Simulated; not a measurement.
# SrAs4Rh6, PBE: a self-consistent calculation at fixed positions

Program: an electronic-structure code (development build), plane waves with its own PAW datasets. The cell is disordered. It was generated, and needn't be a real material.

## Input

Lengths are in Å, energies in eV and positions fractional. Keys for the starting density, mixing and convergence are left out.

```yaml
crystal:
  lattice:
    - [4.849372, 1.134992, -0.39763]
    - [-0.507913, 6.58801, 0.728803]
    - [-0.2665, -0.200678, 5.805667]
  atoms:
    - { symbol: Sr, position: [0.095411, 0.191812, 0.784157] }
    - { symbol: As, position: [0.068543, 0.176884, 0.293725] }
    - { symbol: As, position: [0.479912, 0.854576, 0.794372] }
    - { symbol: As, position: [0.307493, 0.552601, 0.713836] }
    - { symbol: Rh, position: [0.495587, 0.799899, 0.229279] }
    - { symbol: Rh, position: [0.973697, 0.845246, 0.071635] }
    - { symbol: Rh, position: [0.630369, 0.184053, 0.03793] }
    - { symbol: As, position: [0.494133, 0.331819, 0.389284] }
    - { symbol: Rh, position: [0.895848, 0.513072, 0.410984] }
    - { symbol: Rh, position: [0.000993, 0.860635, 0.519026] }
    - { symbol: Rh, position: [0.775442, 0.535643, 0.923553] }
kpoints:
  mp_grid: { grid: [4, 3, 3], shift: [0.0, 0.5, 0.5] }
magnetization:
  spin_polarized: false
scf:
  occupations: { method: fermi_dirac }
  lower_state_search: "off"
hamiltonian:
  pseudopotentials: { kind: paw }
  xc: pbe
basis:
  ecutwfc: 420
```

## Result

- Free energy: -61383.6129 eV per cell, -5580.3284 eV per atom (its zero depends on the PAW datasets)
- Energy extrapolated to zero smearing: -61383.4414 eV per cell
- Valence electrons: 172
- k-points at the start of the run: 19
- Spin: not polarised

Electrons near each atom are the smooth valence density's integral over a sphere (radii in Å: Sr 1.40, As 1.40, Rh 1.40). The spheres may overlap, only waves up to 11 Å⁻¹ are summed, and the values aren't ionic charges.

| Atom | Electrons |
|---|---|
| Sr 1 | 8.47 |
| As 2 | 14.37 |
| As 3 | 14.33 |
| As 4 | 14.32 |
| Rh 5 | 16.15 |
| Rh 6 | 16.32 |
| Rh 7 | 16.39 |
| As 8 | 14.10 |
| Rh 9 | 16.44 |
| Rh 10 | 16.36 |
| Rh 11 | 16.37 |

Long-wave Fourier components of the smooth valence density, as its integral over the cell times exp(-iG·r), in electrons:

| h k l | d, Å | Re | Im |
|---|---|---|---|
| 0 1 0 | 6.548 | -3.11 | 13.0 |
| 0 0 1 | 5.736 | 4.20 | -11.9 |
| 1 0 0 | 4.893 | 5.59 | 11.6 |
| 0 1 1 | 4.544 | 0.62 | -7.23 |
| 1 1 0 | 4.247 | 5.41 | -6.64 |
| 0 1 -1 | 4.117 | 23.2 | 12.1 |
| 1 0 -1 | 4.021 | -25.3 | 25.3 |
| 1 -1 0 | 3.658 | 4.00 | -11.6 |
| 1 1 -1 | 3.518 | -0.12 | -5.50 |
| 1 0 1 | 3.482 | -1.96 | 11.0 |
| 1 -1 -1 | 3.342 | 0.30 | 6.45 |
| 1 1 1 | 3.317 | -3.34 | -3.54 |
| 0 2 0 | 3.274 | -11.6 | 14.3 |
| 0 2 1 | 2.973 | -1.65 | 9.62 |

This state isn't known to be the ground state.
